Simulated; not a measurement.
# In2Cl2O3H4, a composed functional: a self-consistent calculation at fixed positions

Program: an electronic-structure code (development build), plane waves with its own PAW datasets. The cell is a crystal's, with a point defect. It was generated, and needn't be a real material.

## Input

Lengths are in Å, energies in eV and positions fractional. Keys for the starting density, mixing and convergence are left out.

```yaml
crystal:
  lattice:
    - [6.239181, -0.096835, 0.124805]
    - [-0.055795, 3.635046, 0.00032]
    - [-1.670137, 0.028459, 6.235215]
  atoms:
    - { symbol: In, position: [0.286817, 0.253729, 0.110053] }
    - { symbol: In, position: [0.716745, 0.751166, 0.891611] }
    - { symbol: Cl, position: [0.228545, 0.735769, 0.427231] }
    - { symbol: Cl, position: [0.767898, 0.24501, 0.569155] }
    - { symbol: O, position: [0.105228, 0.745447, 0.905251] }
    - { symbol: O, position: [0.899591, 0.254241, 0.085203] }
    - { symbol: H, position: [0.123445, 0.746677, 0.764567] }
    - { symbol: H, position: [0.865531, 0.25174, 0.233091] }
    - { symbol: O, position: [0.457052, 0.249295, 0.842724] }
    - { symbol: H, position: [0.645285, 0.748417, 0.301471] }
    - { symbol: H, position: [0.347921, 0.237993, 0.69965] }
kpoints:
  mp_grid: { grid: [3, 5, 3], shift: [0.0, 0.0, 0.0] }
magnetization:
  spin_polarized: false
scf:
  occupations: { method: fermi_dirac, width: 0.1046 }
  lower_state_search: "off"
hamiltonian:
  pseudopotentials: { kind: paw }
  xc: { exchange: { slater: 0.37, pbe: 0.63 }, correlation: vwn5 }
total_charge: 1
basis:
  ecutwfc: 420
```

## Result

- Free energy: -15092.6645 eV per cell, -1372.0604 eV per atom (its zero depends on the PAW datasets)
- Energy extrapolated to zero smearing: -15092.6007 eV per cell
- Valence electrons: 61
- k-points at the start of the run: 23
- Spin: not polarised

Electrons near each atom are the smooth valence density's integral over a sphere (radii in Å: In 1.40, Cl 1.28, O 0.95, H 0.66). The spheres may overlap, only waves up to 11 Å⁻¹ are summed, and the values aren't ionic charges.

| Atom | Electrons |
|---|---|
| In 1 | 11.09 |
| In 2 | 11.07 |
| Cl 3 | 6.09 |
| Cl 4 | 6.06 |
| O 5 | 5.80 |
| O 6 | 5.71 |
| H 7 | 1.12 |
| H 8 | 0.90 |
| O 9 | 5.73 |
| H 10 | 0.43 |
| H 11 | 0.93 |

Long-wave Fourier components of the smooth valence density, as its integral over the cell times exp(-iG·r), in electrons:

| h k l | d, Å | Re | Im |
|---|---|---|---|
| 0 0 1 | 6.267 | 18.5 | 4.76 |
| 1 0 0 | 6.057 | 0.49 | -1.51 |
| 1 0 -1 | 4.993 | 10.6 | 3.25 |
| 1 0 1 | 3.913 | -8.26 | -4.54 |
| 0 1 0 | 3.634 | -0.62 | -4.82 |
| 1 -1 0 | 3.158 | 3.27 | -3.93 |
| 0 1 1 | 3.145 | -7.76 | -2.23 |
| 0 1 -1 | 3.142 | 7.52 | -3.02 |
| 0 0 2 | 3.134 | 7.95 | 4.72 |
| 1 0 -2 | 3.103 | 7.75 | 4.73 |
| 1 1 0 | 3.076 | -3.78 | 5.17 |
| 2 0 0 | 3.029 | -14.4 | 2.29 |
| 2 0 -1 | 3.025 | -6.22 | -1.55 |
| 1 -1 -1 | 2.974 | 6.62 | -3.18 |

This state isn't known to be the ground state.
